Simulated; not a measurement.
# TiS2F, r2SCAN: a self-consistent calculation at fixed positions

Program: an electronic-structure code (development build), plane waves with its own PAW datasets. The cell is disordered. It was generated, and needn't be a real material.

## Input

Lengths are in Å, energies in eV and positions fractional. Keys for the starting density, mixing and convergence are left out.

```yaml
crystal:
  lattice:
    - [4.211515, -0.090997, -0.227389]
    - [-0.562438, 3.907258, -0.305535]
    - [0.175523, 0.176695, 3.881577]
  atoms:
    - { symbol: Ti, position: [0.916406, 0.913075, 0.010566] }
    - { symbol: S, position: [0.013202, 0.421665, 0.520979] }
    - { symbol: S, position: [0.430962, 0.919044, 0.497836] }
    - { symbol: F, position: [0.346549, 0.442189, 0.120758] }
kpoints:
  mp_grid: { grid: [4, 5, 5], shift: [0.5, 0.0, 0.0] }
magnetization:
  spin_polarized: false
scf:
  occupations: { method: fermi_dirac }
  lower_state_search: "off"
hamiltonian:
  pseudopotentials: { kind: paw }
  xc: r2scan
basis:
  ecutwfc: 500
```

## Result

- Free energy: -5124.6979 eV per cell, -1281.1745 eV per atom (its zero depends on the PAW datasets)
- Energy extrapolated to zero smearing: -5124.6467 eV per cell
- Valence electrons: 31
- k-points at the start of the run: 50
- Spin: not polarised

Electrons near each atom are the smooth valence density's integral over a sphere (radii in Å: Ti 1.40, S 1.32, F 0.96). The spheres may overlap, only waves up to 11 Å⁻¹ are summed, and the values aren't ionic charges.

| Atom | Electrons |
|---|---|
| Ti 1 | 10.31 |
| S 2 | 5.24 |
| S 3 | 5.19 |
| F 4 | 6.70 |

Long-wave Fourier components of the smooth valence density, as its integral over the cell times exp(-iG·r), in electrons:

| h k l | d, Å | Re | Im |
|---|---|---|---|
| 1 0 0 | 4.165 | 4.34 | -2.57 |
| 0 1 0 | 3.906 | 1.53 | 2.26 |
| 0 0 1 | 3.886 | 5.62 | -4.25 |
| 1 -1 0 | 3.107 | 6.97 | 4.61 |
| 1 0 -1 | 2.864 | 6.23 | -0.67 |
| 1 0 1 | 2.819 | 0.76 | 3.31 |
| 0 1 -1 | 2.813 | 3.05 | -0.61 |
| 0 1 1 | 2.700 | 1.12 | 4.58 |
| 1 1 0 | 2.646 | 1.25 | 8.14 |
| 1 -1 1 | 2.451 | 13.5 | -2.39 |
| 1 -1 -1 | 2.403 | 9.83 | 4.14 |
| 1 1 -1 | 2.227 | 1.95 | 10.6 |
| 1 1 1 | 2.150 | 8.10 | 7.99 |
| 2 0 0 | 2.082 | 2.74 | 9.03 |

This state isn't known to be the ground state.
